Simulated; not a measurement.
# V2Cr4O8, PBE +U: a self-consistent calculation at fixed positions

Program: an electronic-structure code (development build), plane waves with its own PAW datasets. The cell is a known structure type with other elements put in, at an estimated volume. It was generated, and needn't be a real material.

## Input

Lengths are in Å, energies in eV and positions fractional. Keys for the starting density, mixing and convergence are left out.

```yaml
crystal:
  lattice:
    - [0.0, 4.16997526, 4.16997526]
    - [4.16997526, 0.0, 4.16997526]
    - [4.16997526, 4.16997526, 0.0]
  atoms:
    - { symbol: V, position: [0.0, 0.0, 0.0], spin: -2.0 }
    - { symbol: V, position: [0.25, 0.25, 0.25], spin: -2.0 }
    - { symbol: Cr, position: [0.625, 0.625, 0.625], spin: 3.0 }
    - { symbol: Cr, position: [0.125, 0.625, 0.625], spin: 3.0 }
    - { symbol: Cr, position: [0.625, 0.625, 0.125], spin: 3.0 }
    - { symbol: Cr, position: [0.625, 0.125, 0.625], spin: 3.0 }
    - { symbol: O, position: [0.375, 0.375, 0.375], spin: 0.0 }
    - { symbol: O, position: [0.375, 0.875, 0.875], spin: 0.0 }
    - { symbol: O, position: [0.375, 0.375, 0.875], spin: 0.0 }
    - { symbol: O, position: [0.875, 0.375, 0.875], spin: 0.0 }
    - { symbol: O, position: [0.875, 0.375, 0.375], spin: 0.0 }
    - { symbol: O, position: [0.875, 0.875, 0.875], spin: 0.0 }
    - { symbol: O, position: [0.375, 0.875, 0.375], spin: 0.0 }
    - { symbol: O, position: [0.875, 0.875, 0.375], spin: 0.0 }
kpoints:
  mp_grid: { grid: [4, 4, 4], shift: [0.0, 0.0, 0.0] }
magnetization:
  spin_polarized: true
scf:
  occupations: { method: fermi_dirac }
hamiltonian:
  pseudopotentials: { kind: paw }
  xc: pbe
  hubbard:
    projectors: all-electron-ortho-atomic
    sites:
      - { species: Cr, l: d, u_eff: 6.99 }
      - { species: V, l: d, u_eff: 1.8 }
basis:
  ecutwfc: 420
```

## Result

- Free energy: -23864.7479 eV per cell, -1704.6249 eV per atom (its zero depends on the PAW datasets)
- Energy extrapolated to zero smearing: -23864.6912 eV per cell
- Valence electrons: 130
- k-points at the start of the run: 36 (the crystal's symmetry wasn't imposed)
- Spin: collinear
- Total spin moment of the cell: about 10.0 μB

Electrons near each atom are the smooth valence density's integral over a sphere (radii in Å: V 1.40, Cr 1.40, O 0.95). The spheres may overlap, only waves up to 11 Å⁻¹ are summed, and the values aren't ionic charges. The spin moments are the program's own, from other spheres that don't overlap.

| Atom | Electrons | Spin moment, μB |
|---|---|---|
| V 1 | 13.76 | 1.00 |
| V 2 | 13.76 | 1.00 |
| Cr 3 | 13.61 | 3.13 |
| Cr 4 | 13.62 | -3.13 |
| Cr 5 | 13.61 | 3.12 |
| Cr 6 | 13.61 | 3.12 |
| O 7 | 5.82 | -0.05 |
| O 8 | 5.82 | -0.08 |
| O 9 | 5.82 | -0.04 |
| O 10 | 5.82 | -0.04 |
| O 11 | 5.82 | -0.08 |
| O 12 | 5.82 | -0.05 |
| O 13 | 5.82 | -0.04 |
| O 14 | 5.82 | -0.04 |

Long-wave Fourier components of the smooth valence density, as its integral over the cell times exp(-iG·r), in electrons:

| h k l | d, Å | Re | Im |
|---|---|---|---|
| 0 0 1 | 4.815 | -5.93 | 5.93 |
| 0 1 0 | 4.815 | -5.93 | 5.93 |
| 1 0 0 | 4.815 | -5.91 | 5.91 |
| 1 1 1 | 4.815 | -5.92 | -5.92 |
| 0 1 1 | 4.170 | 0.00 | -0.04 |
| 1 0 1 | 4.170 | 0.00 | 0.05 |
| 1 1 0 | 4.170 | 0.00 | 0.02 |
| 0 1 -1 | 2.949 | 16.2 | 0.00 |
| 1 0 -1 | 2.949 | 16.2 | 0.00 |
| 1 1 2 | 2.949 | 16.3 | 0.00 |
| 1 2 1 | 2.949 | 16.2 | 0.00 |
| 1 -1 0 | 2.949 | 16.3 | 0.00 |
| 2 1 1 | 2.949 | 16.2 | 0.00 |
| 1 1 -1 | 2.515 | 19.0 | -19.0 |

This state isn't known to be the ground state.
